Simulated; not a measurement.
# Pt3CrPb2O2, a composed functional: a self-consistent calculation at fixed positions

Program: an electronic-structure code (development build), plane waves with its own PAW datasets. The cell is a stack of two films. It was generated, and needn't be a real material.

## Input

Lengths are in Å, energies in eV and positions fractional. Keys for the starting density, mixing and convergence are left out.

```yaml
crystal:
  lattice:
    - [3.895599, -0.087495, -0.025375]
    - [-0.087495, 4.025903, 0.120665]
    - [-0.062491, 0.297163, 9.663425]
  atoms:
    - { symbol: Pt, position: [0.062711, 0.905252, 0.103469] }
    - { symbol: Pt, position: [0.063439, 0.369329, 0.288012] }
    - { symbol: Pt, position: [0.566756, 0.390113, 0.101249] }
    - { symbol: Cr, position: [0.574942, 0.90178, 0.289064] }
    - { symbol: Pb, position: [0.615961, 0.432373, 0.82705] }
    - { symbol: Pb, position: [0.107221, 0.93765, 0.576257] }
    - { symbol: O, position: [0.624224, 0.951006, 0.701534] }
    - { symbol: O, position: [0.112742, 0.421692, 0.694344] }
kpoints:
  mp_grid: { grid: [5, 5, 2], shift: [0.0, 0.5, 0.0] }
magnetization:
  spin_polarized: false
scf:
  occupations: { method: fermi_dirac, width: 0.1128 }
  lower_state_search: "off"
hamiltonian:
  pseudopotentials: { kind: paw }
  xc:
    exchange: { pbe: { weight: 1.0, kappa: 0.955, mu: 0.2075 } }
    correlation: pbesol
basis:
  ecutwfc: 420
```

## Result

- Free energy: -65896.5899 eV per cell, -8237.0737 eV per atom (its zero depends on the PAW datasets)
- Energy extrapolated to zero smearing: -65896.4076 eV per cell
- Valence electrons: 108
- k-points at the start of the run: 26
- Spin: not polarised

Electrons near each atom are the smooth valence density's integral over a sphere (radii in Å: Pt 1.40, Cr 1.40, Pb 1.40, O 0.95). The spheres may overlap, only waves up to 11 Å⁻¹ are summed, and the values aren't ionic charges.

| Atom | Electrons |
|---|---|
| Pt 1 | 16.96 |
| Pt 2 | 17.01 |
| Pt 3 | 17.07 |
| Cr 4 | 13.17 |
| Pb 5 | 11.99 |
| Pb 6 | 11.97 |
| O 7 | 5.62 |
| O 8 | 5.61 |

Long-wave Fourier components of the smooth valence density, as its integral over the cell times exp(-iG·r), in electrons:

| h k l | d, Å | Re | Im |
|---|---|---|---|
| 0 0 1 | 9.650 | 10.8 | -21.5 |
| 0 0 2 | 4.825 | -23.5 | -22.3 |
| 0 1 0 | 4.017 | 1.00 | -5.76 |
| 1 0 0 | 3.893 | 3.29 | 0.72 |
| 0 1 1 | 3.791 | -12.0 | -8.04 |
| 0 1 -1 | 3.632 | -9.28 | -1.00 |
| 1 0 -1 | 3.624 | -6.99 | 13.0 |
| 1 0 1 | 3.596 | -12.9 | 3.03 |
| 0 0 3 | 3.217 | 4.76 | -3.77 |
| 0 1 2 | 3.183 | 12.7 | -6.31 |
| 1 0 -2 | 3.046 | 12.7 | 3.53 |
| 1 0 2 | 3.013 | -3.07 | -14.9 |
| 0 1 -2 | 3.000 | 2.33 | 17.4 |
| 1 -1 0 | 2.858 | 5.21 | -5.00 |

This state isn't known to be the ground state.
